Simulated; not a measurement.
# PrH2, r2SCAN: a self-consistent calculation at fixed positions

Program: an electronic-structure code (development build), plane waves with its own PAW datasets. The cell is a known structure type with other elements put in, at an estimated volume. It was generated, and needn't be a real material.

## Input

Lengths are in Å, energies in eV and positions fractional. Keys for the starting density, mixing and convergence are left out.

```yaml
crystal:
  lattice:
    - [0.0, 2.708498, 2.708498]
    - [2.708498, 0.0, 2.708498]
    - [2.708498, 2.708498, 0.0]
  atoms:
    - { symbol: Pr, position: [0.0, 0.0, 0.0] }
    - { symbol: H, position: [0.25, 0.25, 0.25] }
    - { symbol: H, position: [0.75, 0.75, 0.75] }
kpoints:
  mp_grid: { grid: [6, 6, 6], shift: [0.0, 0.0, 0.0] }
magnetization:
  spin_polarized: false
scf:
  occupations: { method: fermi_dirac }
  lower_state_search: standard
hamiltonian:
  pseudopotentials: { kind: paw }
  xc: r2scan
basis:
  ecutwfc: 500
```

## Result

- Free energy: -6981.2650 eV per cell, -2327.0883 eV per atom (its zero depends on the PAW datasets)
- Energy extrapolated to zero smearing: -6981.0997 eV per cell
- Valence electrons: 15
- k-points at the start of the run: 112 (the crystal's symmetry wasn't imposed)
- Spin: not polarised

Electrons near each atom are the smooth valence density's integral over a sphere (radii in Å: Pr 1.40, H 0.66). The spheres may overlap, only waves up to 11 Å⁻¹ are summed, and the values aren't ionic charges.

| Atom | Electrons |
|---|---|
| Pr 1 | 10.37 |
| H 2 | 0.70 |
| H 3 | 0.70 |

Long-wave Fourier components of the smooth valence density, as its integral over the cell times exp(-iG·r), in electrons:

| h k l | d, Å | Re | Im |
|---|---|---|---|
| 0 0 1 | 3.127 | 5.85 | 0.00 |
| 0 1 0 | 3.127 | 5.84 | 0.00 |
| 1 0 0 | 3.127 | 5.85 | 0.00 |
| 1 1 1 | 3.127 | 5.85 | 0.00 |
| 0 1 1 | 2.708 | 3.38 | 0.00 |
| 1 0 1 | 2.708 | 3.38 | 0.00 |
| 1 1 0 | 2.708 | 3.38 | 0.00 |
| 0 1 -1 | 1.915 | 3.03 | 0.00 |
| 1 0 -1 | 1.915 | 3.07 | 0.00 |
| 1 1 2 | 1.915 | 3.07 | 0.00 |
| 1 2 1 | 1.915 | 3.03 | 0.00 |
| 1 -1 0 | 1.915 | 3.03 | 0.00 |
| 2 1 1 | 1.915 | 3.07 | 0.00 |
| 0 1 2 | 1.633 | 1.01 | 0.00 |

This state isn't known to be the ground state.
